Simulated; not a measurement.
# Ni3V, r2SCAN: a self-consistent calculation at fixed positions

Program: an electronic-structure code (development build), plane waves with its own PAW datasets. The cell matches entry 1539396 of the Crystallography Open Database, at 0.984 times its volume per atom.

## Input

Lengths are in Å, energies in eV and positions fractional. Keys for the starting density, mixing and convergence are left out.

```yaml
crystal:
  lattice:
    - [0.0, 3.502492, 0.0]
    - [3.502492, 0.0, 0.0]
    - [1.751246, 1.751246, -3.572104]
  atoms:
    - { symbol: Ni, position: [0.5, 0.5, 0.0] }
    - { symbol: V, position: [0.0, 0.0, 0.0] }
    - { symbol: Ni, position: [0.75, 0.25, 0.5] }
    - { symbol: Ni, position: [0.25, 0.75, 0.5] }
kpoints:
  mp_grid: { grid: [6, 6, 5], shift: [0.5, 0.5, 0.0] }
magnetization:
  spin_polarized: false
scf:
  occupations: { method: fermi_dirac }
  lower_state_search: "off"
hamiltonian:
  pseudopotentials: { kind: paw }
  xc: r2scan
basis:
  ecutwfc: 500
```

## Result

- Free energy: -20453.8645 eV per cell, -5113.4661 eV per atom (its zero depends on the PAW datasets)
- Energy extrapolated to zero smearing: -20453.8190 eV per cell
- Valence electrons: 67
- k-points at the start of the run: 54
- Spin: not polarised

Electrons near each atom are the smooth valence density's integral over a sphere (radii in Å: Ni 1.38, V 1.40). The spheres may overlap, only waves up to 11 Å⁻¹ are summed, and the values aren't ionic charges.

| Atom | Electrons |
|---|---|
| Ni 1 | 18.20 |
| V 2 | 12.58 |
| Ni 3 | 18.16 |
| Ni 4 | 18.16 |

Long-wave Fourier components of the smooth valence density, as its integral over the cell times exp(-iG·r), in electrons:

| h k l | d, Å | Re | Im |
|---|---|---|---|
| 0 0 1 | 3.572 | -5.38 | 0.00 |
| 0 1 0 | 3.145 | -5.36 | 0.00 |
| 0 1 1 | 3.145 | -5.36 | 0.00 |
| 1 0 0 | 3.145 | -5.36 | 0.00 |
| 1 0 1 | 3.145 | -5.36 | 0.00 |
| 1 1 1 | 2.477 | -5.19 | 0.00 |
| 1 -1 0 | 2.477 | -5.19 | 0.00 |
| 1 1 0 | 2.035 | 37.5 | 0.00 |
| 1 1 2 | 2.035 | 37.5 | 0.00 |
| 1 -1 1 | 2.035 | 37.5 | 0.00 |
| 1 -1 -1 | 2.035 | 37.5 | 0.00 |
| 0 1 2 | 1.969 | -4.80 | 0.00 |
| 0 1 -1 | 1.969 | -4.80 | 0.00 |
| 1 0 2 | 1.969 | -4.80 | 0.00 |

This state isn't known to be the ground state.
